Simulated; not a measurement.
# CeSi2Co2, revPBE: a self-consistent calculation at fixed positions

Program: an electronic-structure code (development build), plane waves with its own PAW datasets. The cell is a crystal's, with a point defect. It was generated, and needn't be a real material.

## Input

Lengths are in Å, energies in eV and positions fractional. Keys for the starting density, mixing and convergence are left out.

```yaml
crystal:
  lattice:
    - [-0.003545, 4.023436, 0.003103]
    - [4.026392, -0.003545, -2.6e-05]
    - [2.011456, 2.006054, -5.047705]
  atoms:
    - { symbol: Ce, position: [0.024563, 0.961429, 0.984949] }
    - { symbol: Si, position: [0.429289, 0.35971, 0.216412] }
    - { symbol: Si, position: [0.631503, 0.608749, 0.714967] }
    - { symbol: Co, position: [0.788004, 0.243314, 0.520481] }
    - { symbol: Co, position: [0.22964, 0.776469, 0.544049] }
kpoints:
  mp_grid: { grid: [5, 5, 4], shift: [0.5, 0.5, 0.5] }
magnetization:
  spin_polarized: false
scf:
  occupations: { method: cold, width: 0.2534 }
  lower_state_search: "off"
hamiltonian:
  pseudopotentials: { kind: paw }
  xc: revpbe
basis:
  ecutwfc: 420
```

## Result

- Free energy: -18120.4191 eV per cell, -3624.0838 eV per atom (its zero depends on the PAW datasets)
- Energy extrapolated to zero smearing: -18120.4076 eV per cell
- Valence electrons: 54
- k-points at the start of the run: 50
- Spin: not polarised

Electrons near each atom are the smooth valence density's integral over a sphere (radii in Å: Ce 1.40, Si 1.40, Co 1.39). The spheres may overlap, only waves up to 11 Å⁻¹ are summed, and the values aren't ionic charges.

| Atom | Electrons |
|---|---|
| Ce 1 | 9.36 |
| Si 2 | 3.40 |
| Si 3 | 4.02 |
| Co 4 | 16.88 |
| Co 5 | 16.95 |

Long-wave Fourier components of the smooth valence density, as its integral over the cell times exp(-iG·r), in electrons:

| h k l | d, Å | Re | Im |
|---|---|---|---|
| 0 0 1 | 5.049 | -21.4 | 6.91 |
| 0 1 1 | 3.740 | -1.24 | 2.61 |
| 0 1 0 | 3.740 | 6.45 | 1.10 |
| 1 0 0 | 3.740 | 8.46 | -0.69 |
| 1 0 1 | 3.736 | 1.23 | 0.35 |
| 1 -1 0 | 2.849 | -18.1 | -2.30 |
| 1 1 1 | 2.844 | -17.5 | 8.76 |
| 1 0 -1 | 2.584 | -1.90 | -2.00 |
| 0 1 2 | 2.583 | 8.95 | -0.72 |
| 0 1 -1 | 2.583 | 3.52 | 0.32 |
| 1 0 2 | 2.580 | 5.05 | 0.03 |
| 0 0 2 | 2.525 | 22.6 | -8.88 |
| 1 -1 -1 | 2.482 | 23.3 | 2.94 |
| 1 -1 1 | 2.480 | 24.3 | -5.15 |

This state isn't known to be the ground state.
